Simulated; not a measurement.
# Cu4Zn2, r2SCAN: a self-consistent calculation at fixed positions

Program: an electronic-structure code (development build), plane waves with its own PAW datasets. The cell is a known structure type with other elements put in, at an estimated volume. It was generated, and needn't be a real material.

## Input

Lengths are in Å, energies in eV and positions fractional. Keys for the starting density, mixing and convergence are left out.

```yaml
crystal:
  lattice:
    - [-1.991317, 3.169025, 3.389284]
    - [3.982633, 0.0, 0.0]
    - [1.991317, 3.169025, -3.389284]
  atoms:
    - { symbol: Cu, position: [0.2158, 0.1648, 0.8862] }
    - { symbol: Cu, position: [0.6138, 0.1648, 0.2842] }
    - { symbol: Cu, position: [0.7842, 0.8352, 0.1138] }
    - { symbol: Cu, position: [0.3862, 0.8352, 0.7158] }
    - { symbol: Zn, position: [0.7877, 0.5377, 0.7123] }
    - { symbol: Zn, position: [0.2123, 0.4623, 0.2877] }
kpoints:
  mp_grid: { grid: [4, 5, 4], shift: [0.5, 0.0, 0.5] }
magnetization:
  spin_polarized: false
scf:
  occupations: { method: fermi_dirac }
  lower_state_search: "off"
hamiltonian:
  pseudopotentials: { kind: paw }
  xc: r2scan
basis:
  ecutwfc: 500
```

## Result

- Free energy: -33174.9304 eV per cell, -5529.1551 eV per atom (its zero depends on the PAW datasets)
- Energy extrapolated to zero smearing: -33174.9010 eV per cell
- Valence electrons: 100
- k-points at the start of the run: 26
- Spin: not polarised

Electrons near each atom are the smooth valence density's integral over a sphere (radii in Å: Cu 1.40, Zn 1.40). The spheres may overlap, only waves up to 11 Å⁻¹ are summed, and the values aren't ionic charges.

| Atom | Electrons |
|---|---|
| Cu 1 | 18.64 |
| Cu 2 | 18.64 |
| Cu 3 | 18.64 |
| Cu 4 | 18.64 |
| Zn 5 | 11.06 |
| Zn 6 | 11.06 |

Long-wave Fourier components of the smooth valence density, as its integral over the cell times exp(-iG·r), in electrons:

| h k l | d, Å | Re | Im |
|---|---|---|---|
| 0 0 1 | 4.630 | 13.5 | 0.00 |
| 1 0 0 | 4.630 | -13.5 | 0.00 |
| 0 1 0 | 3.434 | 13.9 | 0.00 |
| 1 -1 -1 | 3.434 | 13.9 | 0.00 |
| 1 0 -1 | 3.389 | -13.5 | 0.00 |
| 1 0 1 | 3.169 | 30.5 | 0.00 |
| 0 1 -1 | 2.390 | 20.9 | 0.00 |
| 1 1 0 | 2.390 | -20.9 | 0.00 |
| 1 -1 -2 | 2.390 | 20.9 | 0.00 |
| 2 -1 -1 | 2.390 | -20.9 | 0.00 |
| 0 1 2 | 2.329 | 34.6 | 0.00 |
| 2 -1 0 | 2.329 | 34.6 | 0.00 |
| 1 1 1 | 2.329 | 34.6 | 0.00 |
| 1 -1 1 | 2.329 | 34.6 | 0.00 |

This state isn't known to be the ground state.
